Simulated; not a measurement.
# P2Cl6F6Si2, r2SCAN: a self-consistent calculation at fixed positions

Program: an electronic-structure code (development build), plane waves with its own PAW datasets. The cell is disordered. It was generated, and needn't be a real material.

## Input

Lengths are in Å, energies in eV and positions fractional. Keys for the starting density, mixing and convergence are left out.

```yaml
crystal:
  lattice:
    - [6.904484, 0.204717, 0.219429]
    - [0.472529, 7.504326, -0.635839]
    - [0.372788, 0.58446, 7.303743]
  atoms:
    - { symbol: P, position: [0.971543, 0.705033, 0.730442] }
    - { symbol: P, position: [0.291198, 0.674139, 0.320108] }
    - { symbol: Cl, position: [0.543812, 0.187418, 0.419688] }
    - { symbol: Cl, position: [0.114518, 0.345489, 0.516578] }
    - { symbol: Cl, position: [0.461009, 0.8541, 0.653177] }
    - { symbol: Cl, position: [0.15651, 0.430851, 0.011768] }
    - { symbol: F, position: [0.804537, 0.32061, 0.146425] }
    - { symbol: F, position: [0.820689, 0.144459, 0.762425] }
    - { symbol: Cl, position: [0.719893, 0.551884, 0.437008] }
    - { symbol: Cl, position: [0.959578, 0.986448, 0.411713] }
    - { symbol: Si, position: [0.476741, 0.097793, 0.005913] }
    - { symbol: Si, position: [0.605582, 0.482926, 0.860954] }
    - { symbol: F, position: [0.236624, 0.79934, 0.970512] }
    - { symbol: F, position: [0.889656, 0.021876, 0.049828] }
    - { symbol: F, position: [0.673917, 0.851494, 0.229072] }
    - { symbol: F, position: [0.161478, 0.097497, 0.78597] }
kpoints:
  mp_grid: { grid: [3, 3, 3], shift: [0.5, 0.0, 0.0] }
magnetization:
  spin_polarized: false
scf:
  occupations: { method: fermi_dirac }
  lower_state_search: "off"
hamiltonian:
  pseudopotentials: { kind: paw }
  xc: r2scan
total_charge: 1
basis:
  ecutwfc: 500
```

## Result

- Free energy: -14129.9231 eV per cell, -883.1202 eV per atom (its zero depends on the PAW datasets)
- Energy extrapolated to zero smearing: -14129.5893 eV per cell
- Valence electrons: 101
- k-points at the start of the run: 14
- Spin: not polarised

Electrons near each atom are the smooth valence density's integral over a sphere (radii in Å: P 1.39, Cl 1.28, F 0.96, Si 1.40). The spheres may overlap, only waves up to 11 Å⁻¹ are summed, and the values aren't ionic charges.

| Atom | Electrons |
|---|---|
| P 1 | 3.31 |
| P 2 | 3.27 |
| Cl 3 | 5.84 |
| Cl 4 | 5.81 |
| Cl 5 | 5.88 |
| Cl 6 | 5.89 |
| F 7 | 6.46 |
| F 8 | 6.46 |
| Cl 9 | 5.85 |
| Cl 10 | 5.76 |
| Si 11 | 2.08 |
| Si 12 | 2.16 |
| F 13 | 6.50 |
| F 14 | 6.39 |
| F 15 | 6.48 |
| F 16 | 6.44 |

Long-wave Fourier components of the smooth valence density, as its integral over the cell times exp(-iG·r), in electrons:

| h k l | d, Å | Re | Im |
|---|---|---|---|
| 0 1 0 | 7.516 | 13.6 | -5.18 |
| 0 0 1 | 7.310 | 2.83 | -0.52 |
| 1 0 0 | 6.858 | 10.3 | 7.23 |
| 1 1 0 | 5.309 | 9.16 | -5.05 |
| 0 1 -1 | 5.264 | 1.29 | -5.31 |
| 1 0 1 | 5.229 | 20.2 | -0.19 |
| 0 1 1 | 5.216 | 6.72 | 5.90 |
| 1 -1 0 | 4.854 | -4.45 | 12.9 |
| 1 0 -1 | 4.802 | -5.73 | -8.90 |
| 1 1 1 | 4.423 | 18.6 | 4.68 |
| 1 1 -1 | 4.179 | 3.01 | 0.60 |
| 1 -1 1 | 4.173 | -3.36 | 4.91 |
| 1 -1 -1 | 3.925 | -8.78 | 4.71 |
| 0 2 0 | 3.758 | -0.77 | 3.63 |

This state isn't known to be the ground state.
